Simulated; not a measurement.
# WFeBa2O6, a composed functional: a self-consistent calculation at fixed positions

Program: an electronic-structure code (development build), plane waves with its own PAW datasets. The cell is strained, with displaced atoms. It was generated, and needn't be a real material.

## Input

Lengths are in Å, energies in eV and positions fractional. Keys for the starting density, mixing and convergence are left out.

```yaml
crystal:
  lattice:
    - [-2.895832, 2.976655, 4.173122]
    - [2.751563, -3.074299, 4.140099]
    - [2.996051, 3.174519, -4.242281]
  atoms:
    - { symbol: W, position: [0.994317, 0.986385, 0.988903] }
    - { symbol: Fe, position: [0.494428, 0.506513, 0.996467] }
    - { symbol: Ba, position: [0.748935, 0.252863, 0.499931] }
    - { symbol: Ba, position: [0.245109, 0.765857, 0.506735] }
    - { symbol: O, position: [0.233041, 0.23347, 0.488075] }
    - { symbol: O, position: [0.244072, 0.750431, 0.994954] }
    - { symbol: O, position: [0.779372, 0.749417, 0.512537] }
    - { symbol: O, position: [0.743825, 0.229551, 0.986082] }
    - { symbol: O, position: [0.228593, 0.235266, 0.996062] }
    - { symbol: O, position: [0.754278, 0.76332, 0.994705] }
kpoints:
  mp_grid: { grid: [2, 2, 3], shift: [0, 0, 0] }
magnetization:
  spin_polarized: false
scf:
  occupations: { method: fermi_dirac }
hamiltonian:
  pseudopotentials: { kind: paw }
  xc:
    exchange: hjs_pbesol
    correlation: pbesol
    exx: { coeff: 0.152, omega: 0.18 }
basis:
  ecutwfc: 420
```

## Result

The hybrid ran on the mesh above. Its free energy and density were then corrected to a 4×4×4 mesh, by adding the change that a PBEsol run showed between the two meshes.

- Free energy: -29867.9699 eV per cell, -2986.7970 eV per atom (its zero depends on the PAW datasets)
- Valence electrons: 86
- k-points at the start of the run: 8
- Spin: not polarised

Electrons near each atom are the smooth valence density's integral over a sphere (radii in Å: W 1.40, Fe 1.40, Ba 1.40, O 0.95). The spheres may overlap, only waves up to 11 Å⁻¹ are summed, and the values aren't ionic charges.

| Atom | Electrons |
|---|---|
| W 1 | 12.66 |
| Fe 2 | 15.37 |
| Ba 3 | 7.34 |
| Ba 4 | 7.34 |
| O 5 | 5.61 |
| O 6 | 5.66 |
| O 7 | 5.63 |
| O 8 | 5.63 |
| O 9 | 5.65 |
| O 10 | 5.67 |

Long-wave Fourier components of the smooth valence density, as its integral over the cell times exp(-iG·r), in electrons:

| h k l | d, Å | Re | Im |
|---|---|---|---|
| 0 1 -1 | 4.995 | -1.84 | 1.02 |
| 1 0 0 | 4.890 | -0.76 | -0.15 |
| 1 0 -1 | 4.802 | -3.38 | -0.46 |
| 0 1 0 | 4.649 | -0.81 | 1.40 |
| 0 0 1 | 4.268 | 22.1 | 2.16 |
| 1 1 -1 | 4.154 | 22.1 | 0.63 |
| 1 -1 0 | 4.129 | 21.9 | -0.51 |
| 1 -1 1 | 3.074 | 16.7 | 2.95 |
| 1 1 -2 | 3.040 | 16.6 | -1.05 |
| 2 0 -1 | 2.943 | 15.7 | -0.57 |
| 1 1 0 | 2.917 | 15.8 | 0.76 |
| 0 2 -1 | 2.914 | 15.6 | -0.54 |
| 1 -1 -1 | 2.871 | 15.2 | 2.12 |
| 0 1 -2 | 2.638 | -4.43 | 0.46 |

This state isn't known to be the ground state.
